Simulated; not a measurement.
# Fe4Si2O8, PBE +U: a self-consistent calculation at fixed positions

Program: an electronic-structure code (development build), plane waves with its own PAW datasets. The cell matches entry 9000735 of the Crystallography Open Database, at 0.975 times its volume per atom.

## Input

Lengths are in Å, energies in eV and positions fractional. Keys for the starting density, mixing and convergence are left out.

```yaml
crystal:
  lattice:
    - [0.0, 4.08400541, 4.08400541]
    - [4.08400541, 0.0, 4.08400541]
    - [4.08400541, 4.08400541, 0.0]
  atoms:
    - { symbol: Fe, position: [0.5, 0.5, 0.5], spin: 4.0 }
    - { symbol: Fe, position: [0.0, 0.5, 0.5], spin: 4.0 }
    - { symbol: Fe, position: [0.5, 0.5, 0.0], spin: -4.0 }
    - { symbol: Fe, position: [0.5, 0.0, 0.5], spin: -4.0 }
    - { symbol: Si, position: [0.125, 0.125, 0.125], spin: 0.0 }
    - { symbol: Si, position: [0.875, 0.875, 0.875], spin: 0.0 }
    - { symbol: O, position: [0.2409, 0.2409, 0.2409], spin: 0.0 }
    - { symbol: O, position: [0.2227, 0.7591, 0.7591], spin: 0.0 }
    - { symbol: O, position: [0.2409, 0.2409, 0.7773], spin: 0.0 }
    - { symbol: O, position: [0.7591, 0.2227, 0.7591], spin: 0.0 }
    - { symbol: O, position: [0.7773, 0.2409, 0.2409], spin: 0.0 }
    - { symbol: O, position: [0.7591, 0.7591, 0.7591], spin: 0.0 }
    - { symbol: O, position: [0.2409, 0.7773, 0.2409], spin: 0.0 }
    - { symbol: O, position: [0.7591, 0.7591, 0.2227], spin: 0.0 }
kpoints:
  mp_grid: { grid: [4, 4, 4], shift: [0.0, 0.0, 0.0] }
magnetization:
  spin_polarized: true
scf:
  occupations: { method: methfessel_paxton, width: 0.1111 }
hamiltonian:
  pseudopotentials: { kind: paw }
  xc: pbe
  hubbard:
    projectors: all-electron-ortho-atomic
    sites: [{ species: Fe, l: d, u_eff: 3.44 }]
basis:
  ecutwfc: 420
```

## Result

- Free energy: -23732.7487 eV per cell, -1695.1963 eV per atom (its zero depends on the PAW datasets)
- Energy extrapolated to zero smearing: -23732.7487 eV per cell
- Valence electrons: 120
- k-points at the start of the run: 18
- Spin: collinear
- Total spin moment of the cell: about 0.0 μB

Electrons near each atom are the smooth valence density's integral over a sphere (radii in Å: Fe 1.40, Si 1.40, O 0.95). The spheres may overlap, only waves up to 11 Å⁻¹ are summed, and the values aren't ionic charges. The spin moments are the program's own, from other spheres that don't overlap.

| Atom | Electrons | Spin moment, μB |
|---|---|---|
| Fe 1 | 15.55 | 3.42 |
| Fe 2 | 15.55 | 3.42 |
| Fe 3 | 15.55 | -3.42 |
| Fe 4 | 15.55 | -3.42 |
| Si 5 | 7.05 | 0.00 |
| Si 6 | 7.05 | 0.00 |
| O 7 | 5.87 | -0.03 |
| O 8 | 5.87 | -0.03 |
| O 9 | 5.87 | 0.03 |
| O 10 | 5.87 | 0.03 |
| O 11 | 5.87 | -0.03 |
| O 12 | 5.87 | -0.03 |
| O 13 | 5.87 | 0.03 |
| O 14 | 5.87 | 0.03 |

Long-wave Fourier components of the smooth valence density, as its integral over the cell times exp(-iG·r), in electrons:

| h k l | d, Å | Re | Im |
|---|---|---|---|
| 0 0 1 | 4.716 | -20.4 | 0.00 |
| 0 1 0 | 4.716 | -20.4 | 0.00 |
| 1 0 0 | 4.716 | -20.4 | 0.00 |
| 1 1 1 | 4.716 | 20.4 | 0.00 |
| 0 1 -1 | 2.888 | 2.25 | 0.00 |
| 1 0 -1 | 2.888 | 2.27 | 0.00 |
| 1 1 2 | 2.888 | -2.27 | 0.00 |
| 1 2 1 | 2.888 | -2.27 | 0.00 |
| 1 -1 0 | 2.888 | 2.27 | 0.00 |
| 2 1 1 | 2.888 | -2.25 | 0.00 |
| 0 1 2 | 2.463 | -21.5 | 0.00 |
| 0 2 1 | 2.463 | -21.5 | 0.00 |
| 1 0 2 | 2.463 | -21.5 | 0.00 |
| 1 1 -1 | 2.463 | 21.5 | 0.00 |

This state isn't known to be the ground state.
